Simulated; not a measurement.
# CuSn3, a composed functional: a self-consistent calculation at fixed positions

Program: an electronic-structure code (development build), plane waves with its own PAW datasets. The cell is a known structure type with other elements put in, at an estimated volume. It was generated, and needn't be a real material.

## Input

Lengths are in Å, energies in eV and positions fractional. Keys for the starting density, mixing and convergence are left out.

```yaml
crystal:
  lattice:
    - [4.46858, 0.0, 0.0]
    - [0.0, 4.46858, 0.0]
    - [0.0, 0.0, 4.46858]
  atoms:
    - { symbol: Cu, position: [0.0, 0.0, 0.0], spin: 1.0 }
    - { symbol: Sn, position: [0.0, 0.5, 0.5] }
    - { symbol: Sn, position: [0.5, 0.0, 0.5] }
    - { symbol: Sn, position: [0.5, 0.5, 0.0] }
kpoints:
  mp_grid: { grid: [4, 4, 4], shift: [0, 0, 0] }
magnetization:
  spin_polarized: true
scf:
  occupations: { method: fermi_dirac, width: 0.103 }
hamiltonian:
  pseudopotentials: { kind: paw }
  xc: { exchange: pbe, correlation: pbe, exx: { coeff: 0.321 } }
basis:
  ecutwfc: 420
```

## Result

- Free energy: -24708.6593 eV per cell, -6177.1648 eV per atom (its zero depends on the PAW datasets)
- Energy extrapolated to zero smearing: -24708.6551 eV per cell
- Valence electrons: 61
- k-points at the start of the run: 10
- Spin: collinear, with every site's spin moment under 0.01 μB

Electrons near each atom are the smooth valence density's integral over a sphere (radii in Å: Cu 1.40, Sn 1.40). The spheres may overlap, only waves up to 11 Å⁻¹ are summed, and the values aren't ionic charges.

| Atom | Electrons |
|---|---|
| Cu 1 | 18.23 |
| Sn 2 | 12.24 |
| Sn 3 | 12.24 |
| Sn 4 | 12.24 |

Long-wave Fourier components of the smooth valence density, as its integral over the cell times exp(-iG·r), in electrons:

| h k l | d, Å | Re | Im |
|---|---|---|---|
| 0 0 1 | 4.469 | 6.06 | 0.00 |
| 0 1 0 | 4.469 | 6.06 | 0.00 |
| 1 0 0 | 4.469 | 6.06 | 0.00 |
| 0 1 1 | 3.160 | 6.51 | 0.00 |
| 0 1 -1 | 3.160 | 6.51 | 0.00 |
| 1 0 1 | 3.160 | 6.51 | 0.00 |
| 1 0 -1 | 3.160 | 6.51 | 0.00 |
| 1 1 0 | 3.160 | 6.51 | 0.00 |
| 1 -1 0 | 3.160 | 6.51 | 0.00 |
| 1 1 1 | 2.580 | 34.7 | 0.00 |
| 1 1 -1 | 2.580 | 34.7 | 0.00 |
| 1 -1 1 | 2.580 | 34.7 | 0.00 |
| 1 -1 -1 | 2.580 | 34.7 | 0.00 |
| 0 0 2 | 2.234 | 30.4 | 0.00 |

This state isn't known to be the ground state.
